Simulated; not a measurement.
# Se2Ce2Li2Mg4Ga2, PBE +U: a self-consistent calculation at fixed positions

Program: an electronic-structure code (development build), plane waves with its own PAW datasets. The cell is a stack of two films. It was generated, and needn't be a real material.

## Input

Lengths are in Å, energies in eV and positions fractional. Keys for the starting density, mixing and convergence are left out.

```yaml
crystal:
  lattice:
    - [4.279914, -0.001146, 0.002583]
    - [2.138965, 3.701437, 0.004412]
    - [0.00881, 0.012289, 14.584755]
  atoms:
    - { symbol: Se, position: [0.89514, 0.773477, 0.151327] }
    - { symbol: Se, position: [0.250965, 0.033476, 0.336894] }
    - { symbol: Ce, position: [0.24334, 0.067382, 0.037613] }
    - { symbol: Ce, position: [0.553259, 0.442508, 0.234347] }
    - { symbol: Li, position: [0.146651, 0.091316, 0.588732] }
    - { symbol: Li, position: [0.547381, 0.34306, 0.863192] }
    - { symbol: Mg, position: [0.894551, 0.665003, 0.515529] }
    - { symbol: Mg, position: [0.349153, 0.898984, 0.79946] }
    - { symbol: Mg, position: [0.586127, 0.327494, 0.652529] }
    - { symbol: Mg, position: [0.922241, 0.715108, 0.956858] }
    - { symbol: Ga, position: [0.487123, 0.348347, 0.41198] }
    - { symbol: Ga, position: [0.861519, 0.659655, 0.720074] }
kpoints:
  mp_grid: { grid: [5, 5, 2], shift: [0.0, 0.5, 0.5] }
magnetization:
  spin_polarized: false
scf:
  occupations: { method: fermi_dirac }
hamiltonian:
  pseudopotentials: { kind: paw }
  xc: pbe
  hubbard:
    projectors: all-electron-ortho-atomic
    sites: [{ species: Ce, l: f, u: 5.18, j: 0.96 }]
basis:
  ecutwfc: 420
```

## Result

- Free energy: -39756.3394 eV per cell, -3313.0283 eV per atom (its zero depends on the PAW datasets)
- Energy extrapolated to zero smearing: -39756.1817 eV per cell
- Valence electrons: 128
- k-points at the start of the run: 25
- Spin: not polarised

Electrons near each atom are the smooth valence density's integral over a sphere (radii in Å: Se 1.40, Ce 1.40, Li 1.40, Mg 1.40, Ga 1.40). The spheres may overlap, only waves up to 11 Å⁻¹ are summed, and the values aren't ionic charges.

| Atom | Electrons |
|---|---|
| Se 1 | 15.37 |
| Se 2 | 15.26 |
| Ce 3 | 9.48 |
| Ce 4 | 9.59 |
| Li 5 | 2.88 |
| Li 6 | 2.88 |
| Mg 7 | 8.99 |
| Mg 8 | 9.21 |
| Mg 9 | 9.15 |
| Mg 10 | 9.27 |
| Ga 11 | 12.22 |
| Ga 12 | 12.23 |

Eigenvalues of the Hubbard occupation matrices (for one spin):

- Ce 3 4f: 0.01 0.01 0.01 0.01 0.02 0.02 0.32
- Ce 4 4f: 0.01 0.02 0.02 0.03 0.04 0.04 0.32

Long-wave Fourier components of the smooth valence density, as its integral over the cell times exp(-iG·r), in electrons:

| h k l | d, Å | Re | Im |
|---|---|---|---|
| 0 0 1 | 14.585 | -3.50 | -9.74 |
| 0 0 2 | 7.292 | -11.3 | -1.08 |
| 0 0 3 | 4.862 | 8.68 | -13.3 |
| 1 0 0 | 3.706 | 1.45 | 3.15 |
| 1 1 0 | 3.704 | -13.3 | 7.38 |
| 0 1 0 | 3.702 | -0.16 | 14.2 |
| 0 0 4 | 3.646 | -2.06 | 9.19 |
| 1 0 1 | 3.592 | 2.95 | 1.98 |
| 1 1 1 | 3.592 | -3.78 | -5.91 |
| 1 0 -1 | 3.592 | 23.1 | -0.62 |
| 0 1 1 | 3.590 | 2.36 | 9.43 |
| 1 1 -1 | 3.589 | -9.51 | 6.32 |
| 0 1 -1 | 3.587 | 16.7 | 24.2 |
| 1 1 2 | 3.305 | 6.99 | 16.4 |

This state isn't known to be the ground state.
